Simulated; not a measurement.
# Br2Tb2O4H8, a composed functional: a self-consistent calculation at fixed positions

Program: an electronic-structure code (development build), plane waves with its own PAW datasets. The cell is a known structure type with other elements put in, then strained and with its atoms displaced. It was generated, and needn't be a real material.

## Input

Lengths are in Å, energies in eV and positions fractional. Keys for the starting density, mixing and convergence are left out.

```yaml
crystal:
  lattice:
    - [5.766005, -0.027195, -0.150473]
    - [2.848691, 6.108255, -0.069946]
    - [0.787892, 2.854675, 6.080774]
  atoms:
    - { symbol: Br, position: [0.245904, 0.124469, 0.242483] }
    - { symbol: Br, position: [0.736771, 0.889567, 0.762696] }
    - { symbol: Tb, position: [0.305111, 0.385674, 0.475438] }
    - { symbol: Tb, position: [0.710626, 0.601788, 0.523101] }
    - { symbol: O, position: [0.984838, 0.72119, 0.289068] }
    - { symbol: O, position: [0.013686, 0.29097, 0.705407] }
    - { symbol: O, position: [0.631782, 0.460914, 0.288837] }
    - { symbol: O, position: [0.385575, 0.515254, 0.73116] }
    - { symbol: H, position: [0.968341, 0.865689, 0.330402] }
    - { symbol: H, position: [0.021867, 0.128121, 0.672886] }
    - { symbol: H, position: [0.798864, 0.365938, 0.306527] }
    - { symbol: H, position: [0.196658, 0.634158, 0.687336] }
    - { symbol: H, position: [0.601546, 0.608205, 0.150507] }
    - { symbol: H, position: [0.422165, 0.386503, 0.850647] }
    - { symbol: H, position: [0.974638, 0.792823, 0.131019] }
    - { symbol: H, position: [0.030646, 0.225268, 0.868766] }
kpoints:
  mp_grid: { grid: [4, 3, 3], shift: [0.0, 0.5, 0.5] }
magnetization:
  spin_polarized: false
scf:
  occupations: { method: fermi_dirac }
  lower_state_search: "off"
hamiltonian:
  pseudopotentials: { kind: paw }
  xc:
    exchange: { pbe: { weight: 1.0, kappa: 1.01, mu: 0.2158 } }
    correlation: pbe
basis:
  ecutwfc: 420
```

## Result

- Free energy: -27845.0349 eV per cell, -1740.3147 eV per atom (its zero depends on the PAW datasets)
- Energy extrapolated to zero smearing: -27844.2535 eV per cell
- Valence electrons: 84
- k-points at the start of the run: 19
- Spin: not polarised

Electrons near each atom are the smooth valence density's integral over a sphere (radii in Å: Br 1.40, Tb 1.40, O 0.95, H 0.66). The spheres may overlap, only waves up to 11 Å⁻¹ are summed, and the values aren't ionic charges.

| Atom | Electrons |
|---|---|
| Br 1 | 6.10 |
| Br 2 | 6.08 |
| Tb 3 | 17.22 |
| Tb 4 | 17.32 |
| O 5 | 6.02 |
| O 6 | 5.97 |
| O 7 | 6.12 |
| O 8 | 6.12 |
| H 9 | 0.79 |
| H 10 | 0.66 |
| H 11 | 1.28 |
| H 12 | 0.91 |
| H 13 | 0.97 |
| H 14 | 1.38 |
| H 15 | 1.05 |
| H 16 | 0.96 |

Long-wave Fourier components of the smooth valence density, as its integral over the cell times exp(-iG·r), in electrons:

| h k l | d, Å | Re | Im |
|---|---|---|---|
| 0 0 1 | 6.097 | -36.1 | 0.01 |
| 0 1 0 | 5.542 | -30.8 | -2.07 |
| 0 1 1 | 5.399 | 27.0 | 1.05 |
| 1 0 0 | 5.210 | -4.13 | 0.99 |
| 1 1 0 | 4.985 | -11.0 | 0.32 |
| 1 1 1 | 4.539 | 10.3 | 0.10 |
| 1 0 -1 | 4.182 | 9.17 | -0.03 |
| 1 0 1 | 3.772 | 3.72 | -1.43 |
| 0 1 -1 | 3.438 | 20.7 | 1.54 |
| 1 1 -1 | 3.415 | 6.45 | 0.64 |
| 0 1 2 | 3.336 | -11.5 | -0.73 |
| 1 2 1 | 3.298 | -19.3 | -0.29 |
| 1 -1 -1 | 3.266 | 1.07 | 2.51 |
| 1 -1 0 | 3.185 | 30.0 | -2.25 |

This state isn't known to be the ground state.
